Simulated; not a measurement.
# HoSbIr, PBEsol: a self-consistent calculation at fixed positions

Program: an electronic-structure code (development build), plane waves with its own PAW datasets. The cell is a known structure type with other elements put in, then strained and with its atoms displaced. It was generated, and needn't be a real material.

## Input

Lengths are in Å, energies in eV and positions fractional. Keys for the starting density, mixing and convergence are left out.

```yaml
crystal:
  lattice:
    - [0.195196, 3.109182, 3.141163]
    - [3.304708, 0.079353, 3.257005]
    - [3.39015, 3.310468, -0.006089]
  atoms:
    - { symbol: Ho, position: [0.48558, 0.484325, 0.477314] }
    - { symbol: Sb, position: [0.00996, 0.006104, 0.011858] }
    - { symbol: Ir, position: [0.264955, 0.21317, 0.26971] }
kpoints:
  mp_grid: { grid: [5, 5, 5], shift: [0.5, 0.5, 0.0] }
magnetization:
  spin_polarized: false
scf:
  occupations: { method: fermi_dirac, width: 0.0499 }
  lower_state_search: "off"
hamiltonian:
  pseudopotentials: { kind: paw }
  xc: pbesol
basis:
  ecutwfc: 420
```

## Result

- Free energy: -29414.2109 eV per cell, -9804.7370 eV per atom (its zero depends on the PAW datasets)
- Energy extrapolated to zero smearing: -29414.0950 eV per cell
- Valence electrons: 53
- k-points at the start of the run: 63
- Spin: not polarised

Electrons near each atom are the smooth valence density's integral over a sphere (radii in Å: Ho 1.40, Sb 1.40, Ir 1.40). The spheres may overlap, only waves up to 11 Å⁻¹ are summed, and the values aren't ionic charges.

| Atom | Electrons |
|---|---|
| Ho 1 | 19.24 |
| Sb 2 | 13.27 |
| Ir 3 | 16.19 |

Long-wave Fourier components of the smooth valence density, as its integral over the cell times exp(-iG·r), in electrons:

| h k l | d, Å | Re | Im |
|---|---|---|---|
| 0 0 1 | 3.814 | -6.51 | -15.1 |
| 1 1 1 | 3.800 | -4.58 | 5.20 |
| 0 1 0 | 3.680 | -2.27 | -13.5 |
| 1 0 0 | 3.505 | -6.07 | -13.4 |
| 0 1 1 | 3.239 | 12.6 | 1.20 |
| 1 1 0 | 3.199 | 12.7 | 0.26 |
| 1 0 1 | 3.159 | 12.6 | 4.26 |
| 1 1 2 | 2.369 | 24.2 | 2.56 |
| 1 2 1 | 2.319 | 23.7 | 4.87 |
| 0 1 -1 | 2.295 | 24.4 | 2.25 |
| 1 0 -1 | 2.235 | 24.1 | -0.27 |
| 2 1 1 | 2.204 | 22.5 | 2.20 |
| 1 -1 0 | 2.168 | 22.8 | -2.33 |
| 1 2 2 | 2.009 | -1.58 | -12.4 |

This state isn't known to be the ground state.
